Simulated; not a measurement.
# LiCr, HSE06: a self-consistent calculation at fixed positions

Program: an electronic-structure code (development build), plane waves with its own PAW datasets. The cell is a known structure type with other elements put in, at an estimated volume. It was generated, and needn't be a real material.

## Input

Lengths are in Å, energies in eV and positions fractional. Keys for the starting density, mixing and convergence are left out.

```yaml
crystal:
  lattice:
    - [0.0, 2.27548, 2.27548]
    - [2.27548, 0.0, 2.27548]
    - [2.27548, 2.27548, 0.0]
  atoms:
    - { symbol: Li, position: [0.0, 0.0, 0.0] }
    - { symbol: Cr, position: [0.5, 0.5, 0.5] }
kpoints:
  mp_grid: { grid: [4, 4, 4], shift: [0, 0, 0] }
magnetization:
  spin_polarized: false
scf:
  occupations: { method: fermi_dirac }
hamiltonian:
  pseudopotentials: { kind: paw }
  xc: hse06
basis:
  ecutwfc: 420
```

## Result

The hybrid ran on the mesh above. Its free energy and density were then corrected to a 7×7×7 mesh, by adding the change that a PBE run showed between the two meshes.

- Free energy: -3577.0289 eV per cell, -1788.5145 eV per atom (its zero depends on the PAW datasets)
- Valence electrons: 17
- k-points at the start of the run: 8
- Spin: not polarised

Electrons near each atom are the smooth valence density's integral over a sphere (radii in Å: Li 1.40, Cr 1.40). The spheres may overlap, only waves up to 11 Å⁻¹ are summed, and the values aren't ionic charges.

| Atom | Electrons |
|---|---|
| Li 1 | 3.98 |
| Cr 2 | 13.13 |

Long-wave Fourier components of the smooth valence density, as its integral over the cell times exp(-iG·r), in electrons:

| h k l | d, Å | Re | Im |
|---|---|---|---|
| 0 0 1 | 2.627 | -6.68 | 0.00 |
| 0 1 0 | 2.627 | -6.68 | 0.00 |
| 1 0 0 | 2.627 | -6.68 | 0.00 |
| 1 1 1 | 2.627 | -6.68 | 0.00 |
| 0 1 1 | 2.276 | 9.08 | 0.00 |
| 1 0 1 | 2.276 | 9.08 | 0.00 |
| 1 1 0 | 2.276 | 9.08 | 0.00 |
| 1 2 1 | 1.609 | 6.32 | 0.00 |
| 2 1 1 | 1.609 | 6.32 | 0.00 |
| 0 1 -1 | 1.609 | 6.32 | 0.00 |
| 1 0 -1 | 1.609 | 6.32 | 0.00 |
| 1 1 2 | 1.609 | 6.32 | 0.00 |
| 1 -1 0 | 1.609 | 6.32 | 0.00 |
| 0 1 2 | 1.372 | -2.76 | 0.00 |

A later search on this cell and these settings reached a state 17 meV per atom lower, so the state above isn't the ground state.
